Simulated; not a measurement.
# Ag2O4Fe2, r2SCAN +U: a self-consistent calculation at fixed positions

Program: an electronic-structure code (development build), plane waves with its own PAW datasets. The cell is strained, with displaced atoms. It was generated, and needn't be a real material.

## Input

Lengths are in Å, energies in eV and positions fractional. Keys for the starting density, mixing and convergence are left out.

```yaml
crystal:
  lattice:
    - [4.467807, 2.585634, -0.009747]
    - [-1.468731, 2.550061, 0.013893]
    - [-1.503101, 0.862884, 6.002964]
  atoms:
    - { symbol: Ag, position: [0.99946, 0.987679, 6.6e-05] }
    - { symbol: Ag, position: [0.506494, 0.495974, 0.001182] }
    - { symbol: O, position: [0.056361, 0.846791, 0.330124] }
    - { symbol: O, position: [0.558779, 0.33645, 0.329407] }
    - { symbol: O, position: [0.441374, 0.670054, 0.6669] }
    - { symbol: O, position: [0.945861, 0.170715, 0.664864] }
    - { symbol: Fe, position: [0.25158, 0.251719, 0.49952] }
    - { symbol: Fe, position: [0.744684, 0.765744, 0.495029] }
kpoints:
  mp_grid: { grid: [4, 6, 3], shift: [0.0, 0.5, 0.5] }
magnetization:
  spin_polarized: true
scf:
  occupations: { method: gaussian, width: 0.2049 }
hamiltonian:
  pseudopotentials: { kind: paw }
  xc: r2scan
  hubbard:
    projectors: all-electron-ortho-atomic
    sites: [{ species: Fe, l: d, u_eff: 5.19 }]
basis:
  ecutwfc: 500
```

## Result

- Free energy: -26448.5597 eV per cell, -3306.0700 eV per atom (its zero depends on the PAW datasets)
- Energy extrapolated to zero smearing: -26448.5597 eV per cell
- Valence electrons: 94
- k-points at the start of the run: 36
- Spin: collinear
- Total spin moment of the cell: about 10.0 μB

Electrons near each atom are the smooth valence density's integral over a sphere (radii in Å: Ag 1.40, O 0.95, Fe 1.40). The spheres may overlap, only waves up to 11 Å⁻¹ are summed, and the values aren't ionic charges. The spin moments are the program's own, from other spheres that don't overlap.

| Atom | Electrons | Spin moment, μB |
|---|---|---|
| Ag 1 | 18.34 | 0.03 |
| Ag 2 | 18.36 | 0.03 |
| O 3 | 5.84 | 0.26 |
| O 4 | 5.87 | 0.26 |
| O 5 | 5.85 | 0.26 |
| O 6 | 5.83 | 0.26 |
| Fe 7 | 16.04 | 4.02 |
| Fe 8 | 16.03 | 3.99 |

Long-wave Fourier components of the smooth valence density, as the integral over the cell of the density times exp(-iG·r), in electrons:

| h k l | d, Å | Re | Im |
|---|---|---|---|
| 0 0 1 | 5.994 | -5.73 | -0.76 |
| 1 0 0 | 5.107 | -0.48 | 0.64 |
| 1 0 -1 | 4.201 | -0.11 | 0.59 |
| 1 0 1 | 3.635 | 0.96 | 0.78 |
| 0 0 2 | 2.997 | 38.3 | 0.30 |
| 0 1 1 | 2.864 | -0.99 | 0.62 |
| 0 1 0 | 2.852 | 1.14 | 0.41 |
| 1 0 -2 | 2.767 | 0.35 | 0.46 |
| 2 0 0 | 2.554 | 14.0 | -1.39 |
| 1 -1 -1 | 2.532 | 14.1 | -2.19 |
| 1 1 0 | 2.531 | 14.2 | 1.06 |
| 2 0 -1 | 2.483 | 44.3 | -0.65 |
| 1 1 1 | 2.465 | 43.4 | 0.03 |
| 1 -1 0 | 2.450 | 43.4 | -0.09 |

This state isn't known to be the ground state.
